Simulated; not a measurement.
# CdCs, r2SCAN with spin-orbit coupling: a self-consistent calculation at fixed positions

Program: an electronic-structure code (development build), plane waves with its own PAW datasets. The cell is a known structure type with other elements put in, at an estimated volume. It was generated, and needn't be a real material.

## Input

Lengths are in Å, energies in eV and positions fractional. Keys for the starting density, mixing and convergence are left out.

```yaml
crystal:
  lattice:
    - [3.747803, 0.0, 0.0]
    - [0.0, 3.747803, 0.0]
    - [0.0, 0.0, 4.494739]
  atoms:
    - { symbol: Cd, position: [0.0, 0.0, 0.0] }
    - { symbol: Cs, position: [0.5, 0.5, 0.5] }
kpoints:
  mp_grid: { grid: [5, 5, 4], shift: [0.0, 0.0, 0.0] }
magnetization:
  noncollinear: true
  spin_orbit: true
scf:
  occupations: { method: fermi_dirac }
hamiltonian:
  pseudopotentials: { kind: paw_fr }
  xc: r2scan
basis:
  ecutwfc: 500
```

## Result

- Free energy: -13932.4198 eV per cell, -6966.2099 eV per atom (its zero depends on the PAW datasets)
- Energy extrapolated to zero smearing: -13932.3938 eV per cell
- Valence electrons: 29
- k-points at the start of the run: 18
- Spin: spinor wavefunctions, with every site's spin moment under 0.01 μB

Electrons near each atom are the smooth valence density's integral over a sphere (radii in Å: Cd 1.40, Cs 1.40). The spheres may overlap, only waves up to 11 Å⁻¹ are summed, and the values aren't ionic charges.

| Atom | Electrons |
|---|---|
| Cd 1 | 18.77 |
| Cs 2 | 6.75 |

Long-wave Fourier components of the smooth valence density, as its integral over the cell times exp(-iG·r), in electrons:

| h k l | d, Å | Re | Im |
|---|---|---|---|
| 0 0 1 | 4.495 | 11.4 | 0.00 |
| 0 1 0 | 3.748 | 11.0 | 0.00 |
| 1 0 0 | 3.748 | 11.0 | 0.00 |
| 0 1 1 | 2.878 | 15.8 | 0.00 |
| 0 1 -1 | 2.878 | 15.8 | 0.00 |
| 1 0 1 | 2.878 | 15.8 | 0.00 |
| 1 0 -1 | 2.878 | 15.8 | 0.00 |
| 1 1 0 | 2.650 | 14.4 | 0.00 |
| 1 -1 0 | 2.650 | 14.4 | 0.00 |
| 1 1 1 | 2.283 | 9.35 | 0.00 |
| 1 1 -1 | 2.283 | 9.35 | 0.00 |
| 1 -1 1 | 2.283 | 9.35 | 0.00 |
| 1 -1 -1 | 2.283 | 9.35 | 0.00 |
| 0 0 2 | 2.247 | 11.8 | 0.00 |

This state isn't known to be the ground state.
